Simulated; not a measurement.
# CNRb, PBE: a self-consistent calculation at fixed positions

Program: an electronic-structure code (development build), plane waves with its own PAW datasets. The cell is a known structure type with other elements put in, at an estimated volume. It was generated, and needn't be a real material.

## Input

Lengths are in Å, energies in eV and positions fractional. Keys for the starting density, mixing and convergence are left out.

```yaml
crystal:
  lattice:
    - [2.898119, 2.729704, 0.0]
    - [2.898119, -2.729704, 0.0]
    - [-0.30232, 0.0, -3.911148]
  atoms:
    - { symbol: C, position: [0.426, 0.426, 0.635] }
    - { symbol: "N", position: [0.583, 0.583, 0.456] }
    - { symbol: Rb, position: [0.0, 0.0, 0.0] }
kpoints:
  mp_grid: { grid: [5, 5, 5], shift: [0.0, 0.0, 0.5] }
magnetization:
  spin_polarized: false
scf:
  occupations: { method: fermi_dirac }
  lower_state_search: "off"
hamiltonian:
  pseudopotentials: { kind: paw }
  xc: pbe
basis:
  ecutwfc: 420
```

## Result

- Free energy: -3902.8783 eV per cell, -1300.9594 eV per atom (its zero depends on the PAW datasets)
- Energy extrapolated to zero smearing: -3902.8783 eV per cell
- Valence electrons: 18
- k-points at the start of the run: 39
- Spin: not polarised

Electrons near each atom are the smooth valence density's integral over a sphere (radii in Å: C 1.06, N 1.02, Rb 1.40). The spheres may overlap, only waves up to 11 Å⁻¹ are summed, and the values aren't ionic charges.

| Atom | Electrons |
|---|---|
| C 1 | 4.46 |
| N 2 | 5.24 |
| Rb 3 | 7.47 |

Long-wave Fourier components of the smooth valence density, as its integral over the cell times exp(-iG·r), in electrons:

| h k l | d, Å | Re | Im |
|---|---|---|---|
| 0 1 0 | 3.969 | -0.57 | 0.67 |
| 1 0 0 | 3.969 | -0.57 | 0.67 |
| 0 0 1 | 3.911 | -0.26 | 1.11 |
| 1 1 0 | 2.889 | 6.79 | -1.03 |
| 0 1 -1 | 2.862 | 6.58 | -0.24 |
| 1 0 -1 | 2.862 | 6.58 | -0.24 |
| 1 -1 0 | 2.730 | 8.89 | 0.00 |
| 0 1 1 | 2.715 | 8.59 | -1.54 |
| 1 0 1 | 2.715 | 8.59 | -1.54 |
| 1 1 -1 | 2.415 | 2.74 | 1.05 |
| 1 1 1 | 2.243 | -0.75 | 1.56 |
| 1 -1 1 | 2.238 | -0.79 | 0.48 |
| 1 -1 -1 | 2.238 | -0.79 | -0.48 |
| 0 2 0 | 1.984 | 3.44 | -0.78 |

This state isn't known to be the ground state.
